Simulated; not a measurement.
# RbCdBr3, B3LYP: a self-consistent calculation at fixed positions

Program: an electronic-structure code (development build), plane waves with its own PAW datasets. The cell is a known structure type with other elements put in, then strained and with its atoms displaced. It was generated, and needn't be a real material.

## Input

Lengths are in Å, energies in eV and positions fractional. Keys for the starting density, mixing and convergence are left out.

```yaml
crystal:
  lattice:
    - [5.473073, -0.157365, 0.018518]
    - [-0.157365, 5.320076, -0.053713]
    - [0.018518, -0.053713, 5.362957]
  atoms:
    - { symbol: Rb, position: [0.008238, 0.97335, 0.003661] }
    - { symbol: Cd, position: [0.504994, 0.503707, 0.49693] }
    - { symbol: Br, position: [0.012606, 0.491645, 0.470758] }
    - { symbol: Br, position: [0.520254, 0.001042, 0.497787] }
    - { symbol: Br, position: [0.502677, 0.488359, 0.988447] }
kpoints:
  mp_grid: { grid: [2, 2, 2], shift: [0, 0, 0] }
magnetization:
  spin_polarized: false
scf:
  occupations: { method: gaussian, width: 0.2117 }
hamiltonian:
  pseudopotentials: { kind: paw }
  xc: b3lyp
basis:
  ecutwfc: 420
```

## Result

The hybrid ran on the mesh above. Its free energy and density were then corrected to a 4×4×4 mesh, by adding the change that a BLYP run showed between the two meshes.

- Free energy: -19935.5884 eV per cell, -3987.1177 eV per atom (its zero depends on the PAW datasets)
- Valence electrons: 50
- k-points at the start of the run: 8
- Spin: not polarised

Electrons near each atom are the smooth valence density's integral over a sphere (radii in Å: Rb 1.40, Cd 1.40, Br 1.40). The spheres may overlap, only waves up to 11 Å⁻¹ are summed, and the values aren't ionic charges.

| Atom | Electrons |
|---|---|
| Rb 1 | 7.43 |
| Cd 2 | 18.66 |
| Br 3 | 6.15 |
| Br 4 | 6.17 |
| Br 5 | 6.17 |

Long-wave Fourier components of the smooth valence density, as its integral over the cell times exp(-iG·r), in electrons:

| h k l | d, Å | Re | Im |
|---|---|---|---|
| 1 0 0 | 5.466 | -15.9 | 0.54 |
| 0 0 1 | 5.362 | -15.8 | -1.16 |
| 0 1 0 | 5.313 | -15.9 | 0.81 |
| 1 -1 0 | 3.925 | 16.6 | -0.61 |
| 1 0 1 | 3.839 | 16.5 | -1.72 |
| 1 0 -1 | 3.816 | 16.6 | -0.04 |
| 0 1 -1 | 3.812 | 16.3 | -0.09 |
| 0 1 1 | 3.737 | 16.2 | 1.00 |
| 1 1 0 | 3.704 | 16.2 | 0.64 |
| 1 -1 1 | 3.196 | 0.11 | -1.47 |
| 1 -1 -1 | 3.139 | -0.29 | -2.40 |
| 1 1 -1 | 3.061 | -0.44 | 0.47 |
| 1 1 1 | 3.033 | -0.55 | 1.36 |
| 2 0 0 | 2.733 | 23.2 | -2.22 |

This state isn't known to be the ground state.
